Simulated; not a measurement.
# NaLu, r2SCAN: a self-consistent calculation at fixed positions

Program: an electronic-structure code (development build), plane waves with its own PAW datasets. The cell is a known structure type with other elements put in, then strained and with its atoms displaced. It was generated, and needn't be a real material.

## Input

Lengths are in Å, energies in eV and positions fractional. Keys for the starting density, mixing and convergence are left out.

```yaml
crystal:
  lattice:
    - [3.448399, 0.028985, -0.004995]
    - [0.028985, 3.430583, -0.034142]
    - [-0.004995, -0.034142, 3.461174]
  atoms:
    - { symbol: Na, position: [0.973351, 0.980229, 0.02601] }
    - { symbol: Lu, position: [0.475231, 0.419604, 0.498501] }
kpoints:
  mp_grid: { grid: [5, 5, 5], shift: [0.5, 0.5, 0.5] }
magnetization:
  spin_polarized: false
scf:
  occupations: { method: fermi_dirac }
  lower_state_search: "off"
hamiltonian:
  pseudopotentials: { kind: paw }
  xc: r2scan
basis:
  ecutwfc: 500
```

## Result

- Free energy: -16230.1532 eV per cell, -8115.0766 eV per atom (its zero depends on the PAW datasets)
- Energy extrapolated to zero smearing: -16230.1221 eV per cell
- Valence electrons: 34
- k-points at the start of the run: 63
- Spin: not polarised

Electrons near each atom are the smooth valence density's integral over a sphere (radii in Å: Na 1.40, Lu 1.40). The spheres may overlap, only waves up to 11 Å⁻¹ are summed, and the values aren't ionic charges.

| Atom | Electrons |
|---|---|
| Na 1 | 8.75 |
| Lu 2 | 22.98 |

Long-wave Fourier components of the smooth valence density, as its integral over the cell times exp(-iG·r), in electrons:

| h k l | d, Å | Re | Im |
|---|---|---|---|
| 0 0 1 | 3.461 | -11.6 | -1.30 |
| 1 0 0 | 3.448 | -11.3 | -1.69 |
| 0 1 0 | 3.430 | -9.17 | -8.01 |
| 0 1 -1 | 2.461 | 19.0 | 8.87 |
| 1 1 0 | 2.452 | 17.6 | 11.0 |
| 1 0 -1 | 2.446 | 20.5 | 4.12 |
| 1 0 1 | 2.439 | 20.7 | 2.49 |
| 0 1 1 | 2.412 | 18.9 | 7.09 |
| 1 -1 0 | 2.411 | 19.9 | -4.84 |
| 1 1 -1 | 2.016 | -5.31 | -5.35 |
| 1 -1 1 | 1.990 | -6.56 | 3.55 |
| 1 1 1 | 1.986 | -4.55 | -7.09 |
| 1 -1 -1 | 1.967 | -6.45 | 5.43 |
| 0 0 2 | 1.730 | 15.2 | -1.30 |

This state isn't known to be the ground state.
